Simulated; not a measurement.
# Gd2Mo2C3, a composed functional: a self-consistent calculation at fixed positions

Program: an electronic-structure code (development build), plane waves with its own PAW datasets. The cell is strained, with displaced atoms. It was generated, and needn't be a real material.

## Input

Lengths are in Å, energies in eV and positions fractional. Keys for the starting density, mixing and convergence are left out.

```yaml
crystal:
  lattice:
    - [-0.042281, 3.315801, 0.083746]
    - [5.981273, -1.732639, 0.032963]
    - [2.201876, -0.160489, -5.161923]
  atoms:
    - { symbol: Gd, position: [0.400547, 0.789819, 0.822656] }
    - { symbol: Gd, position: [0.614949, 0.219002, 0.184967] }
    - { symbol: Mo, position: [0.13131, 0.312399, 0.66693] }
    - { symbol: Mo, position: [0.847959, 0.671953, 0.333367] }
    - { symbol: C, position: [0.257964, 0.500493, 0.263904] }
    - { symbol: C, position: [0.757346, 0.502454, 0.72435] }
    - { symbol: C, position: [0.014258, 0.998183, 0.997534] }
kpoints:
  mp_grid: { grid: [6, 3, 4], shift: [0.5, 0.0, 0.5] }
magnetization:
  spin_polarized: false
scf:
  occupations: { method: fermi_dirac }
  lower_state_search: "off"
hamiltonian:
  pseudopotentials: { kind: paw }
  xc: { exchange: { b88: 0.13, pbe: 0.87 }, correlation: pbe }
basis:
  ecutwfc: 420
```

## Result

- Free energy: -29328.9234 eV per cell, -4189.8462 eV per atom (its zero depends on the PAW datasets)
- Energy extrapolated to zero smearing: -29328.1849 eV per cell
- Valence electrons: 76
- k-points at the start of the run: 36
- Spin: not polarised

Electrons near each atom are the smooth valence density's integral over a sphere (radii in Å: Gd 1.40, Mo 1.40, C 1.06). The spheres may overlap, only waves up to 11 Å⁻¹ are summed, and the values aren't ionic charges.

| Atom | Electrons |
|---|---|
| Gd 1 | 16.04 |
| Gd 2 | 16.02 |
| Mo 3 | 13.09 |
| Mo 4 | 13.18 |
| C 5 | 4.00 |
| C 6 | 3.96 |
| C 7 | 3.82 |

Long-wave Fourier components of the smooth valence density, as its integral over the cell times exp(-iG·r), in electrons:

| h k l | d, Å | Re | Im |
|---|---|---|---|
| 0 1 0 | 5.511 | -6.72 | -0.57 |
| 0 0 1 | 5.184 | 3.70 | -0.26 |
| 0 1 1 | 4.794 | 3.24 | 2.34 |
| 0 1 -1 | 3.215 | 15.7 | -0.61 |
| 1 -1 0 | 3.175 | -7.53 | 0.22 |
| 1 0 0 | 3.169 | -4.37 | 1.30 |
| 0 2 1 | 2.941 | -19.3 | 0.83 |
| 1 -1 -1 | 2.922 | 11.0 | 0.24 |
| 0 1 2 | 2.789 | -18.9 | 1.30 |
| 1 0 1 | 2.779 | 7.50 | -0.14 |
| 0 2 0 | 2.756 | -19.8 | 0.07 |
| 1 0 -1 | 2.634 | -23.7 | -1.05 |
| 0 0 2 | 2.592 | -20.2 | 0.37 |
| 1 -1 1 | 2.534 | -22.8 | 0.37 |

This state isn't known to be the ground state.
